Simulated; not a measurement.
# PdLi2O2, r2SCAN +U with spin-orbit coupling: a self-consistent calculation at fixed positions

Program: an electronic-structure code (development build), plane waves with its own PAW datasets. The cell matches entry 1528454 of the Crystallography Open Database, at 1.000 times its volume per atom.

## Input

Lengths are in Å, energies in eV and positions fractional. Keys for the starting density, mixing and convergence are left out.

```yaml
crystal:
  lattice:
    - [0.0, 2.974962, 0.0]
    - [3.739952, 0.0, 0.0]
    - [1.869976, 1.487481, -4.676941]
  atoms:
    - { symbol: Pd, position: [0.0, 0.0, 0.0], spin: 1, spin_axis: [0.35605, 0.28322, -0.89051] }
    - { symbol: Li, position: [0.265, 0.265, 0.47] }
    - { symbol: Li, position: [0.735, 0.735, 0.53] }
    - { symbol: O, position: [0.643, 0.143, 0.714] }
    - { symbol: O, position: [0.357, 0.857, 0.286] }
kpoints:
  mp_grid: { grid: [6, 5, 4], shift: [0.0, 0.0, 0.5] }
magnetization:
  noncollinear: true
  spin_orbit: true
scf:
  occupations: { method: methfessel_paxton, width: 0.0735 }
hamiltonian:
  pseudopotentials: { kind: paw_fr }
  xc: r2scan
  hubbard:
    projectors: all-electron-ortho-atomic
    sites: [{ species: Pd, l: d, u_eff: 3.64 }]
basis:
  ecutwfc: 500
```

## Result

- Free energy: -8526.6131 eV per cell, -1705.3226 eV per atom (its zero depends on the PAW datasets)
- Energy extrapolated to zero smearing: -8526.6131 eV per cell
- Valence electrons: 36
- k-points at the start of the run: 60
- Spin: spinor wavefunctions, with every site's spin moment under 0.01 μB

Electrons near each atom are the smooth valence density's integral over a sphere (radii in Å: Pd 1.40, Li 1.40, O 0.95). The spheres may overlap, only waves up to 11 Å⁻¹ are summed, and the values aren't ionic charges.

| Atom | Electrons |
|---|---|
| Pd 1 | 17.74 |
| Li 2 | 3.92 |
| Li 3 | 3.92 |
| O 4 | 5.78 |
| O 5 | 5.78 |

Eigenvalues of the Hubbard occupation matrices (spin and orbital together):

- Pd 1 4d: 0.44 0.44 0.96 0.96 0.99 0.99 0.99 0.99 1.00 1.00

Long-wave Fourier components of the smooth valence density, as its integral over the cell times exp(-iG·r), in electrons:

| h k l | d, Å | Re | Im |
|---|---|---|---|
| 0 0 1 | 4.677 | 7.78 | 0.00 |
| 0 1 0 | 3.473 | 18.4 | 0.00 |
| 0 1 1 | 3.473 | 18.4 | 0.00 |
| 1 0 0 | 2.835 | 5.40 | 0.00 |
| 1 0 1 | 2.835 | 5.40 | 0.00 |
| 0 1 2 | 2.395 | 3.40 | 0.00 |
| 0 1 -1 | 2.395 | 3.40 | 0.00 |
| 0 0 2 | 2.338 | 5.78 | 0.00 |
| 1 1 1 | 2.328 | 5.07 | 0.00 |
| 1 -1 0 | 2.328 | 5.07 | 0.00 |
| 1 0 2 | 2.152 | 15.4 | 0.00 |
| 1 0 -1 | 2.152 | 15.4 | 0.00 |
| 1 1 0 | 2.084 | 6.38 | 0.00 |
| 1 1 2 | 2.084 | 6.38 | 0.00 |

This state isn't known to be the ground state.
